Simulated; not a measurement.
# Ba2F2Zn2Sb2, a composed functional: a self-consistent calculation at fixed positions

Program: an electronic-structure code (development build), plane waves with its own PAW datasets. The cell is disordered. It was generated, and needn't be a real material.

## Input

Lengths are in Å, energies in eV and positions fractional. Keys for the starting density, mixing and convergence are left out.

```yaml
crystal:
  lattice:
    - [5.023984, 0.38637, 0.145145]
    - [0.283819, 6.033806, 0.322014]
    - [-0.672074, 0.018298, 6.775135]
  atoms:
    - { symbol: Ba, position: [0.757199, 0.238584, 0.609481] }
    - { symbol: Ba, position: [0.78353, 0.727571, 0.971876] }
    - { symbol: F, position: [0.589286, 0.616774, 0.342433] }
    - { symbol: F, position: [0.907224, 0.158223, 0.220179] }
    - { symbol: Zn, position: [0.286429, 0.679118, 0.650919] }
    - { symbol: Zn, position: [0.295722, 0.924226, 0.251418] }
    - { symbol: Sb, position: [0.27789, 0.30145, 0.930205] }
    - { symbol: Sb, position: [0.200958, 0.434829, 0.32341] }
kpoints:
  mp_grid: { grid: [4, 3, 3], shift: [0.5, 0.0, 0.5] }
magnetization:
  spin_polarized: false
scf:
  occupations: { method: fermi_dirac }
  lower_state_search: "off"
hamiltonian:
  pseudopotentials: { kind: paw }
  xc:
    exchange: { pbe: { weight: 1.0, kappa: 0.637, mu: 0.2451 } }
    correlation: lda
basis:
  ecutwfc: 420
```

## Result

- Free energy: -33544.5104 eV per cell, -4193.0638 eV per atom (its zero depends on the PAW datasets)
- Energy extrapolated to zero smearing: -33544.4604 eV per cell
- Valence electrons: 88
- k-points at the start of the run: 18
- Spin: not polarised

Electrons near each atom are the smooth valence density's integral over a sphere (radii in Å: Ba 1.40, F 0.96, Zn 1.40, Sb 1.40). The spheres may overlap, only waves up to 11 Å⁻¹ are summed, and the values aren't ionic charges.

| Atom | Electrons |
|---|---|
| Ba 1 | 7.40 |
| Ba 2 | 7.39 |
| F 3 | 6.70 |
| F 4 | 6.68 |
| Zn 5 | 11.15 |
| Zn 6 | 11.07 |
| Sb 7 | 13.21 |
| Sb 8 | 13.13 |

Long-wave Fourier components of the smooth valence density, as its integral over the cell times exp(-iG·r), in electrons:

| h k l | d, Å | Re | Im |
|---|---|---|---|
| 0 0 1 | 6.780 | -1.12 | -14.3 |
| 0 1 0 | 5.991 | -12.8 | -3.91 |
| 1 0 0 | 4.987 | -2.19 | -23.9 |
| 0 1 1 | 4.630 | 4.81 | -10.2 |
| 0 1 -1 | 4.361 | 7.02 | -2.56 |
| 1 0 -1 | 4.173 | 7.28 | 3.54 |
| 1 1 0 | 4.101 | 1.73 | -1.77 |
| 1 0 1 | 3.878 | -1.21 | -2.88 |
| 1 -1 0 | 3.611 | 2.85 | 16.5 |
| 1 1 -1 | 3.543 | -5.03 | -0.32 |
| 1 1 1 | 3.476 | -30.5 | 5.80 |
| 0 0 2 | 3.390 | -14.5 | 7.60 |
| 1 -1 -1 | 3.316 | 12.6 | -4.41 |
| 1 -1 1 | 3.072 | 17.6 | -9.48 |

This state isn't known to be the ground state.
